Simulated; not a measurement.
# Gd2S4, PBE with spin-orbit coupling: a self-consistent calculation at fixed positions

Program: an electronic-structure code (development build), plane waves with its own PAW datasets. The cell matches entry 4343635 of the Crystallography Open Database, at 0.975 times its volume per atom.

## Input

Lengths are in Å, energies in eV and positions fractional. Keys for the starting density, mixing and convergence are left out.

```yaml
crystal:
  lattice:
    - [0.0, 3.907921, 3.907921]
    - [3.907921, 0.0, 3.907921]
    - [3.907921, 3.907921, 0.0]
  atoms:
    - { symbol: Gd, position: [0.0, 0.0, 0.0], spin: 7, spin_axis: [0.70711, 0.70711, 0.0] }
    - { symbol: Gd, position: [0.25, 0.25, 0.25], spin: 7, spin_axis: [0.70711, 0.70711, 0.0] }
    - { symbol: S, position: [0.625, 0.625, 0.625] }
    - { symbol: S, position: [0.125, 0.625, 0.625] }
    - { symbol: S, position: [0.625, 0.625, 0.125] }
    - { symbol: S, position: [0.625, 0.125, 0.625] }
kpoints:
  mp_grid: { grid: [4, 4, 4], shift: [0.0, 0.0, 0.0] }
magnetization:
  noncollinear: true
  spin_orbit: true
scf:
  occupations: { method: fermi_dirac }
hamiltonian:
  pseudopotentials: { kind: paw_fr }
  xc: pbe
basis:
  ecutwfc: 420
```

## Result

- Free energy: -22294.4514 eV per cell, -3715.7419 eV per atom (its zero depends on the PAW datasets)
- Energy extrapolated to zero smearing: -22294.3120 eV per cell
- Valence electrons: 60
- k-points at the start of the run: 18
- Spin: spinor wavefunctions
- Total spin moment of the cell: about (10.1, 10.1, 0.0) μB

Electrons near each atom are the smooth valence density's integral over a sphere (radii in Å: Gd 1.40, S 1.32). The spheres may overlap, only waves up to 11 Å⁻¹ are summed, and the values aren't ionic charges. The spin moments are the program's own, under a smooth weight round each atom that overlaps its neighbours', so an atom can show some of a neighbour's spin and they needn't add up to the total.

| Atom | Electrons | Spin moment (x, y, z), μB |
|---|---|---|
| Gd 1 | 15.71 | 4.66, 4.66, 0.00 |
| Gd 2 | 15.71 | 4.66, 4.66, 0.00 |
| S 3 | 5.19 | -0.03, -0.03, 0.00 |
| S 4 | 5.19 | -0.03, -0.03, 0.00 |
| S 5 | 5.19 | -0.03, -0.03, 0.00 |
| S 6 | 5.19 | -0.03, -0.03, 0.00 |

Long-wave Fourier components of the smooth valence density, as its integral over the cell times exp(-iG·r), in electrons:

| h k l | d, Å | Re | Im |
|---|---|---|---|
| 0 0 1 | 4.513 | 7.67 | -7.67 |
| 0 1 0 | 4.513 | 7.67 | -7.67 |
| 1 0 0 | 4.513 | 7.67 | -7.67 |
| 1 1 1 | 4.513 | 7.67 | 7.67 |
| 0 1 -1 | 2.763 | 19.2 | 0.00 |
| 1 0 -1 | 2.763 | 19.2 | 0.00 |
| 1 1 2 | 2.763 | 19.2 | 0.00 |
| 1 2 1 | 2.763 | 19.2 | 0.00 |
| 1 -1 0 | 2.763 | 19.2 | 0.00 |
| 2 1 1 | 2.763 | 19.2 | 0.00 |
| 0 1 2 | 2.357 | 10.4 | 10.4 |
| 0 2 1 | 2.357 | 10.4 | 10.4 |
| 1 0 2 | 2.357 | 10.4 | 10.4 |
| 1 1 -1 | 2.357 | 10.4 | -10.4 |

This state isn't known to be the ground state.
